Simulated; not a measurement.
# AlCu, PBE: a self-consistent calculation at fixed positions

Program: an electronic-structure code (development build), plane waves with its own PAW datasets. The cell is a known structure type with other elements put in, then strained and with its atoms displaced. It was generated, and needn't be a real material.

## Input

Lengths are in Å, energies in eV and positions fractional. Keys for the starting density, mixing and convergence are left out.

```yaml
crystal:
  lattice:
    - [3.029398, -0.050567, -0.021063]
    - [-0.050567, 2.929749, -0.01502]
    - [-0.021063, -0.01502, 3.033981]
  atoms:
    - { symbol: Al, position: [0.04429, 0.914507, 0.979079] }
    - { symbol: Cu, position: [0.403332, 0.521724, 0.469375] }
kpoints:
  mp_grid: { grid: [6, 6, 6], shift: [0.5, 0.0, 0.0] }
magnetization:
  spin_polarized: false
scf:
  occupations: { method: fermi_dirac }
  lower_state_search: "off"
hamiltonian:
  pseudopotentials: { kind: paw }
  xc: pbe
basis:
  ecutwfc: 420
```

## Result

- Free energy: -7162.3837 eV per cell, -3581.1918 eV per atom (its zero depends on the PAW datasets)
- Energy extrapolated to zero smearing: -7162.3742 eV per cell
- Valence electrons: 22
- k-points at the start of the run: 108
- Spin: not polarised

Electrons near each atom are the smooth valence density's integral over a sphere (radii in Å: Al 1.40, Cu 1.40). The spheres may overlap, only waves up to 11 Å⁻¹ are summed, and the values aren't ionic charges.

| Atom | Electrons |
|---|---|
| Al 1 | 2.48 |
| Cu 2 | 18.92 |

Long-wave Fourier components of the smooth valence density, as its integral over the cell times exp(-iG·r), in electrons:

| h k l | d, Å | Re | Im |
|---|---|---|---|
| 0 0 1 | 3.034 | -13.8 | -2.74 |
| 1 0 0 | 3.028 | -11.5 | -8.58 |
| 0 1 0 | 2.928 | -13.9 | 2.26 |
| 1 0 -1 | 2.158 | 10.9 | 4.86 |
| 1 -1 0 | 2.142 | 8.62 | 8.13 |
| 1 0 1 | 2.128 | 8.13 | 8.50 |
| 0 1 -1 | 2.118 | 11.1 | -3.85 |
| 0 1 1 | 2.096 | 11.6 | 0.58 |
| 1 1 0 | 2.070 | 10.2 | 5.24 |
| 1 -1 -1 | 1.752 | -8.67 | -5.16 |
| 1 -1 1 | 1.748 | -6.08 | -8.01 |
| 1 1 -1 | 1.724 | -9.71 | -2.75 |
| 1 1 1 | 1.696 | -7.86 | -6.09 |
| 0 0 2 | 1.517 | 7.92 | 3.23 |

This state isn't known to be the ground state.
